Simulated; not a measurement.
# Ga5B4La2, LDA with spin-orbit coupling: a self-consistent calculation at fixed positions

Program: an electronic-structure code (development build), plane waves with its own PAW datasets. The cell is a known structure type with other elements put in, at an estimated volume. It was generated, and needn't be a real material.

## Input

Lengths are in Å, energies in eV and positions fractional. Keys for the starting density, mixing and convergence are left out.

```yaml
crystal:
  lattice:
    - [-5.862461, 0.0, 0.0]
    - [2.93123, 0.0, 6.028821]
    - [2.93123, 5.29588, 0.0]
  atoms:
    - { symbol: Ga, position: [0.25, 0.5, 0.5] }
    - { symbol: Ga, position: [0.75, 0.5, 0.5] }
    - { symbol: B, position: [0.4678, 0.259, 0.6766] }
    - { symbol: B, position: [0.7912, 0.259, 0.3234] }
    - { symbol: B, position: [0.5322, 0.741, 0.3234] }
    - { symbol: B, position: [0.2088, 0.741, 0.6766] }
    - { symbol: La, position: [0.14275, 0.2855, 0.0] }
    - { symbol: La, position: [0.85725, 0.7145, 0.0] }
    - { symbol: Ga, position: [0.0, 0.0, 0.5] }
    - { symbol: Ga, position: [0.5, 0.0, 0.5] }
    - { symbol: Ga, position: [0.5, 0.0, 0.0] }
kpoints:
  mp_grid: { grid: [4, 3, 4], shift: [0.0, 0.5, 0.0] }
magnetization:
  noncollinear: true
  spin_orbit: true
scf:
  occupations: { method: fermi_dirac, width: 0.0539 }
hamiltonian:
  pseudopotentials: { kind: paw_fr }
  xc: lda
basis:
  ecutwfc: 420
```

## Result

- Free energy: -31293.8765 eV per cell, -2844.8979 eV per atom (its zero depends on the PAW datasets)
- Energy extrapolated to zero smearing: -31293.8498 eV per cell
- Valence electrons: 99
- k-points at the start of the run: 48 (the crystal's symmetry wasn't imposed)
- Spin: spinor wavefunctions, with every site's spin moment under 0.01 μB

Electrons near each atom are the smooth valence density's integral over a sphere (radii in Å: Ga 1.40, B 1.15, La 1.40). The spheres may overlap, only waves up to 11 Å⁻¹ are summed, and the values aren't ionic charges.

| Atom | Electrons |
|---|---|
| Ga 1 | 12.35 |
| Ga 2 | 12.35 |
| B 3 | 2.58 |
| B 4 | 2.58 |
| B 5 | 2.58 |
| B 6 | 2.58 |
| La 7 | 8.17 |
| La 8 | 8.17 |
| Ga 9 | 12.16 |
| Ga 10 | 12.16 |
| Ga 11 | 12.19 |

Long-wave Fourier components of the smooth valence density, as its integral over the cell times exp(-iG·r), in electrons:

| h k l | d, Å | Re | Im |
|---|---|---|---|
| 0 1 0 | 6.029 | 7.41 | 0.00 |
| 0 0 1 | 5.296 | -23.0 | 0.00 |
| 1 0 0 | 4.720 | -5.54 | 0.00 |
| 1 -1 0 | 4.720 | -5.52 | 0.00 |
| 1 0 -1 | 4.720 | -5.54 | 0.00 |
| 1 -1 -1 | 4.720 | -5.52 | 0.00 |
| 0 1 1 | 3.979 | 7.99 | 0.00 |
| 0 1 -1 | 3.979 | 7.99 | 0.00 |
| 1 1 0 | 3.164 | -14.7 | 0.00 |
| 1 1 -1 | 3.164 | -14.7 | 0.00 |
| 1 -2 0 | 3.164 | -14.7 | 0.00 |
| 1 -2 -1 | 3.164 | -14.7 | 0.00 |
| 0 2 0 | 3.014 | 32.9 | 0.00 |
| 1 0 1 | 2.934 | -0.62 | 0.00 |

This state isn't known to be the ground state.
